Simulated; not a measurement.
# Hf4Co2, PBE +U: a self-consistent calculation at fixed positions

Program: an electronic-structure code (development build), plane waves with its own PAW datasets. The cell is a known structure type with other elements put in, at an estimated volume. It was generated, and needn't be a real material.

## Input

Lengths are in Å, energies in eV and positions fractional. Keys for the starting density, mixing and convergence are left out.

```yaml
crystal:
  lattice:
    - [-3.31237, 3.31237, 2.872039]
    - [3.31237, -3.31237, 2.872039]
    - [3.31237, 3.31237, -2.872039]
  atoms:
    - { symbol: Hf, position: [0.6704, 0.1704, 0.8408] }
    - { symbol: Hf, position: [0.1704, 0.3296, 0.5] }
    - { symbol: Hf, position: [0.3296, 0.8296, 0.1592] }
    - { symbol: Hf, position: [0.8296, 0.6704, 0.5] }
    - { symbol: Co, position: [0.25, 0.25, 0.0], spin: 3.0 }
    - { symbol: Co, position: [0.75, 0.75, 0.0], spin: -3.0 }
kpoints:
  mp_grid: { grid: [4, 4, 4], shift: [0.5, 0.5, 0.5] }
magnetization:
  spin_polarized: true
scf:
  occupations: { method: gaussian, width: 0.0255 }
hamiltonian:
  pseudopotentials: { kind: paw }
  xc: pbe
  hubbard:
    sites: [{ species: Co, l: d, u_eff: 4.28 }]
    projectors: all-electron-ortho-atomic
basis:
  ecutwfc: 420
```

## Result

- Free energy: -73133.2006 eV per cell, -12188.8668 eV per atom (its zero depends on the PAW datasets)
- Energy extrapolated to zero smearing: -73133.1992 eV per cell
- Valence electrons: 138
- k-points at the start of the run: 32 (the crystal's symmetry wasn't imposed)
- Spin: collinear
- Total spin moment of the cell: about 0.0 μB

Electrons near each atom are the smooth valence density's integral over a sphere (radii in Å: Hf 1.40, Co 1.39). The spheres may overlap, only waves up to 11 Å⁻¹ are summed, and the values aren't ionic charges. The spin moments are the program's own, from other spheres that don't overlap.

| Atom | Electrons | Spin moment, μB |
|---|---|---|
| Hf 1 | 23.79 | 0.00 |
| Hf 2 | 23.79 | 0.00 |
| Hf 3 | 23.79 | 0.00 |
| Hf 4 | 23.79 | 0.00 |
| Co 5 | 16.55 | 1.79 |
| Co 6 | 16.55 | -1.79 |

Long-wave Fourier components of the smooth valence density, as the integral over the cell of the density times exp(-iG·r), in electrons:

| h k l | d, Å | Re | Im |
|---|---|---|---|
| 0 0 1 | 4.684 | 9.90 | 0.00 |
| 1 -1 0 | 4.684 | 9.90 | 0.00 |
| 1 -1 1 | 3.312 | -13.4 | 0.00 |
| 1 -1 -1 | 3.312 | -13.4 | 0.00 |
| 1 1 -1 | 2.872 | 42.5 | 0.00 |
| 0 1 1 | 2.633 | 46.5 | 0.00 |
| 0 1 -2 | 2.633 | -46.5 | 0.00 |
| 1 0 1 | 2.633 | -46.5 | 0.00 |
| 1 0 -2 | 2.633 | 46.5 | 0.00 |
| 1 -2 0 | 2.633 | -46.5 | 0.00 |
| 1 -2 1 | 2.633 | 46.5 | 0.00 |
| 2 -1 0 | 2.633 | 46.5 | 0.00 |
| 2 -1 -1 | 2.633 | -46.5 | 0.00 |
| 0 2 -1 | 2.449 | -35.9 | 0.00 |

This state isn't known to be the ground state.
